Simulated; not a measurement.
# Be3F6, PBE: a self-consistent calculation at fixed positions

Program: an electronic-structure code (development build), plane waves with its own PAW datasets. The cell is strained, with displaced atoms. It was generated, and needn't be a real material.

## Input

Lengths are in Å, energies in eV and positions fractional. Keys for the starting density, mixing and convergence are left out.

```yaml
crystal:
  lattice:
    - [4.618359, -0.028573, -0.011494]
    - [-2.333924, 3.962612, 0.007124]
    - [-0.012712, 0.001759, 5.070856]
  atoms:
    - { symbol: Be, position: [0.427137, 0.998311, 0.299136] }
    - { symbol: Be, position: [0.992641, 0.466096, 0.654717] }
    - { symbol: Be, position: [0.542034, 0.549995, 0.018932] }
    - { symbol: F, position: [0.419279, 0.252836, 0.218794] }
    - { symbol: F, position: [0.71198, 0.104618, 0.502857] }
    - { symbol: F, position: [0.853021, 0.596122, 0.872317] }
    - { symbol: F, position: [0.290175, 0.39115, 0.768378] }
    - { symbol: F, position: [0.141549, 0.685805, 0.473043] }
    - { symbol: F, position: [0.579723, 0.836331, 0.118229] }
kpoints:
  mp_grid: { grid: [5, 5, 4], shift: [0.0, 0.5, 0.0] }
magnetization:
  spin_polarized: false
scf:
  occupations: { method: fermi_dirac }
  lower_state_search: "off"
hamiltonian:
  pseudopotentials: { kind: paw }
  xc: pbe
basis:
  ecutwfc: 420
```

## Result

- Free energy: -5137.8477 eV per cell, -570.8720 eV per atom (its zero depends on the PAW datasets)
- Energy extrapolated to zero smearing: -5137.8477 eV per cell
- Valence electrons: 48
- k-points at the start of the run: 51
- Spin: not polarised

Electrons near each atom are the smooth valence density's integral over a sphere (radii in Å: Be 1.31, F 0.96). The spheres may overlap, only waves up to 11 Å⁻¹ are summed, and the values aren't ionic charges.

| Atom | Electrons |
|---|---|
| Be 1 | 7.53 |
| Be 2 | 6.65 |
| Be 3 | 6.95 |
| F 4 | 6.94 |
| F 5 | 6.83 |
| F 6 | 6.84 |
| F 7 | 6.79 |
| F 8 | 6.93 |
| F 9 | 6.91 |

Long-wave Fourier components of the smooth valence density, as its integral over the cell times exp(-iG·r), in electrons:

| h k l | d, Å | Re | Im |
|---|---|---|---|
| 0 0 1 | 5.071 | -1.53 | -0.77 |
| 1 -1 0 | 4.008 | -3.90 | 0.37 |
| 1 0 0 | 3.965 | -6.86 | 0.04 |
| 0 1 0 | 3.948 | -5.01 | 0.68 |
| 1 -1 -1 | 3.152 | 12.3 | -4.86 |
| 1 -1 1 | 3.137 | 10.6 | 0.29 |
| 1 0 -1 | 3.130 | -5.53 | -6.54 |
| 1 0 1 | 3.118 | -4.84 | 12.4 |
| 0 1 1 | 3.116 | -4.27 | -7.08 |
| 0 1 -1 | 3.114 | -4.19 | 12.7 |
| 0 0 2 | 2.535 | 0.49 | 0.58 |
| 2 -1 0 | 2.309 | -6.73 | -10.3 |
| 1 -2 0 | 2.299 | -3.29 | 13.4 |
| 1 1 0 | 2.275 | -8.58 | 12.5 |

This state isn't known to be the ground state.
